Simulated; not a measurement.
# Ag4Na2, PBE: a self-consistent calculation at fixed positions

Program: an electronic-structure code (development build), plane waves with its own PAW datasets. The cell is strained, with displaced atoms. It was generated, and needn't be a real material.

## Input

Lengths are in Å, energies in eV and positions fractional. Keys for the starting density, mixing and convergence are left out.

```yaml
crystal:
  lattice:
    - [0.047575, 4.064024, 4.043745]
    - [4.010003, 0.042627, 4.048694]
    - [4.050194, 4.109163, 0.002436]
  atoms:
    - { symbol: Ag, position: [0.629205, 0.617129, 0.627096] }
    - { symbol: Ag, position: [0.137378, 0.6357, 0.600915] }
    - { symbol: Ag, position: [0.618273, 0.622334, 0.142114] }
    - { symbol: Ag, position: [0.621306, 0.130184, 0.62873] }
    - { symbol: Na, position: [0.986777, 0.997091, 0.017348] }
    - { symbol: Na, position: [0.248993, 0.246279, 0.242832] }
kpoints:
  mp_grid: { grid: [4, 4, 4], shift: [0.5, 0.0, 0.0] }
magnetization:
  spin_polarized: false
scf:
  occupations: { method: fermi_dirac }
  lower_state_search: "off"
hamiltonian:
  pseudopotentials: { kind: paw }
  xc: pbe
basis:
  ecutwfc: 420
```

## Result

- Free energy: -33335.5614 eV per cell, -5555.9269 eV per atom (its zero depends on the PAW datasets)
- Energy extrapolated to zero smearing: -33335.5352 eV per cell
- Valence electrons: 94
- k-points at the start of the run: 32
- Spin: not polarised

Electrons near each atom are the smooth valence density's integral over a sphere (radii in Å: Ag 1.40, Na 1.40). The spheres may overlap, only waves up to 11 Å⁻¹ are summed, and the values aren't ionic charges.

| Atom | Electrons |
|---|---|
| Ag 1 | 18.03 |
| Ag 2 | 18.06 |
| Ag 3 | 18.05 |
| Ag 4 | 18.05 |
| Na 5 | 8.26 |
| Na 6 | 8.26 |

Long-wave Fourier components of the smooth valence density, as its integral over the cell times exp(-iG·r), in electrons:

| h k l | d, Å | Re | Im |
|---|---|---|---|
| 1 1 1 | 4.699 | -16.3 | -13.9 |
| 0 0 1 | 4.695 | -17.0 | 11.4 |
| 0 1 0 | 4.633 | -14.9 | 14.5 |
| 1 0 0 | 4.626 | -16.0 | 14.1 |
| 1 0 1 | 4.065 | -0.73 | -0.64 |
| 1 1 0 | 4.045 | 3.51 | 0.39 |
| 0 1 1 | 4.006 | 3.98 | -1.19 |
| 1 1 2 | 2.885 | 13.0 | 3.20 |
| 0 1 -1 | 2.868 | 12.8 | -2.60 |
| 2 1 1 | 2.866 | 13.0 | 1.90 |
| 1 2 1 | 2.849 | 13.0 | -0.34 |
| 1 0 -1 | 2.844 | 13.3 | 2.33 |
| 1 -1 0 | 2.822 | 12.9 | -0.84 |
| 1 0 2 | 2.462 | 24.1 | 16.8 |

This state isn't known to be the ground state.
